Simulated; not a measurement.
# Ca3Nb7Ag2, PBE: a self-consistent calculation at fixed positions

Program: an electronic-structure code (development build), plane waves with its own PAW datasets. The cell is a known structure type with other elements put in, then strained and with its atoms displaced. It was generated, and needn't be a real material.

## Input

Lengths are in Å, energies in eV and positions fractional. Keys for the starting density, mixing and convergence are left out.

```yaml
crystal:
  lattice:
    - [2.86634, 5.080875, -0.127634]
    - [-3.028399, 5.17444, 0.092484]
    - [-0.296088, -3.450717, 9.077312]
  atoms:
    - { symbol: Ca, position: [0.16174, 0.152656, 0.433271] }
    - { symbol: Ca, position: [0.837688, 0.87644, 0.560253] }
    - { symbol: Nb, position: [0.637529, 0.564114, 0.256391] }
    - { symbol: Nb, position: [0.097631, 0.592768, 0.254701] }
    - { symbol: Nb, position: [0.522618, 0.098964, 0.233681] }
    - { symbol: Nb, position: [0.904538, 0.438215, 0.740983] }
    - { symbol: Nb, position: [0.431353, 0.422418, 0.741972] }
    - { symbol: Nb, position: [0.416805, 0.893456, 0.72539] }
    - { symbol: Nb, position: [0.519635, 0.494513, 0.517517] }
    - { symbol: Ca, position: [0.996907, 0.015513, 0.014337] }
    - { symbol: Ag, position: [0.348964, 0.331492, 0.010489] }
    - { symbol: Ag, position: [0.654544, 0.67068, 0.009632] }
kpoints:
  mp_grid: { grid: [4, 4, 2], shift: [0.0, 0.0, 0.5] }
magnetization:
  spin_polarized: false
scf:
  occupations: { method: fermi_dirac }
  lower_state_search: "off"
hamiltonian:
  pseudopotentials: { kind: paw }
  xc: pbe
basis:
  ecutwfc: 420
```

## Result

- Free energy: -52491.0219 eV per cell, -4374.2518 eV per atom (its zero depends on the PAW datasets)
- Energy extrapolated to zero smearing: -52490.7799 eV per cell
- Valence electrons: 159
- k-points at the start of the run: 16
- Spin: not polarised

Electrons near each atom are the smooth valence density's integral over a sphere (radii in Å: Ca 1.40, Nb 1.40, Ag 1.40). The spheres may overlap, only waves up to 11 Å⁻¹ are summed, and the values aren't ionic charges.

| Atom | Electrons |
|---|---|
| Ca 1 | 8.57 |
| Ca 2 | 8.55 |
| Nb 3 | 11.29 |
| Nb 4 | 11.34 |
| Nb 5 | 11.33 |
| Nb 6 | 11.44 |
| Nb 7 | 11.38 |
| Nb 8 | 11.34 |
| Nb 9 | 11.69 |
| Ca 10 | 8.36 |
| Ag 11 | 18.23 |
| Ag 12 | 18.23 |

Long-wave Fourier components of the smooth valence density, as its integral over the cell times exp(-iG·r), in electrons:

| h k l | d, Å | Re | Im |
|---|---|---|---|
| 0 0 1 | 9.046 | 13.5 | -2.24 |
| 0 1 0 | 5.140 | -28.3 | -0.57 |
| 1 1 -1 | 5.045 | -23.1 | -4.47 |
| 1 0 0 | 4.886 | -30.3 | 1.35 |
| 1 0 -1 | 4.828 | -9.37 | 1.71 |
| 1 1 0 | 4.781 | -12.2 | -3.83 |
| 0 1 -1 | 4.736 | -7.10 | 0.46 |
| 0 0 2 | 4.523 | 1.60 | -12.6 |
| 0 1 1 | 4.243 | -4.91 | -2.21 |
| 1 1 -2 | 4.107 | 0.91 | 2.20 |
| 1 0 1 | 3.913 | -6.83 | -2.01 |
| 1 0 -2 | 3.824 | -6.10 | -5.24 |
| 1 1 1 | 3.710 | -2.00 | 7.67 |
| 0 1 -2 | 3.633 | 0.86 | -1.32 |

This state isn't known to be the ground state.
